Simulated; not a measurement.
# Ga4Te2O2, a composed functional: a self-consistent calculation at fixed positions

Program: an electronic-structure code (development build), plane waves with its own PAW datasets. The cell is a known structure type with other elements put in, then strained and with its atoms displaced. It was generated, and needn't be a real material.

## Input

Lengths are in Å, energies in eV and positions fractional. Keys for the starting density, mixing and convergence are left out.

```yaml
crystal:
  lattice:
    - [4.338608, -0.004967, -0.011748]
    - [-0.004967, 4.351905, 0.009521]
    - [-0.023208, 0.018808, 8.575473]
  atoms:
    - { symbol: Ga, position: [0.723923, 0.764427, 0.155508] }
    - { symbol: Ga, position: [0.254376, 0.25728, 0.826426] }
    - { symbol: Ga, position: [0.261814, 0.745495, 0.508309] }
    - { symbol: Ga, position: [0.750553, 0.238684, 0.486881] }
    - { symbol: Te, position: [0.274357, 0.265459, 0.203548] }
    - { symbol: Te, position: [0.75604, 0.752099, 0.805073] }
    - { symbol: O, position: [0.751234, 0.748988, 0.418803] }
    - { symbol: O, position: [0.258333, 0.274311, 0.582105] }
kpoints:
  mp_grid: { grid: [3, 3, 1], shift: [0, 0, 0] }
magnetization:
  spin_polarized: false
scf:
  occupations: { method: fermi_dirac }
hamiltonian:
  pseudopotentials: { kind: paw }
  xc:
    exchange: pbe
    correlation: pbe
    exx: { coeff: 0.264, omega: 0.153 }
basis:
  ecutwfc: 420
```

## Result

The hybrid ran on the mesh above. Its free energy and density were then corrected to a 4×4×2 mesh, by adding the change that a PBE run showed between the two meshes.

- Free energy: -30235.3609 eV per cell, -3779.4201 eV per atom (its zero depends on the PAW datasets)
- Valence electrons: 96
- k-points at the start of the run: 5
- Spin: not polarised

Electrons near each atom are the smooth valence density's integral over a sphere (radii in Å: Ga 1.40, Te 1.40, O 0.95). The spheres may overlap, only waves up to 11 Å⁻¹ are summed, and the values aren't ionic charges.

| Atom | Electrons |
|---|---|
| Ga 1 | 11.65 |
| Ga 2 | 11.73 |
| Ga 3 | 11.71 |
| Ga 4 | 11.69 |
| Te 5 | 14.05 |
| Te 6 | 14.04 |
| O 7 | 5.56 |
| O 8 | 5.60 |

Long-wave Fourier components of the smooth valence density, as its integral over the cell times exp(-iG·r), in electrons:

| h k l | d, Å | Re | Im |
|---|---|---|---|
| 0 0 1 | 8.575 | -12.7 | 0.11 |
| 0 1 0 | 4.352 | -0.91 | 0.09 |
| 1 0 0 | 4.339 | -4.39 | 0.01 |
| 0 0 2 | 4.288 | -2.96 | 0.52 |
| 0 1 1 | 3.888 | -0.28 | 1.03 |
| 1 0 -1 | 3.880 | -2.70 | -1.51 |
| 0 1 -1 | 3.874 | 0.85 | 1.86 |
| 1 0 1 | 3.863 | 1.73 | 4.49 |
| 1 -1 0 | 3.076 | 28.0 | 3.67 |
| 1 1 0 | 3.069 | -27.8 | 3.98 |
| 0 1 2 | 3.061 | 0.01 | 2.75 |
| 1 0 -2 | 3.058 | 6.49 | -0.14 |
| 0 1 -2 | 3.048 | 1.23 | 2.38 |
| 1 0 2 | 3.042 | -4.63 | 4.87 |

This state isn't known to be the ground state.
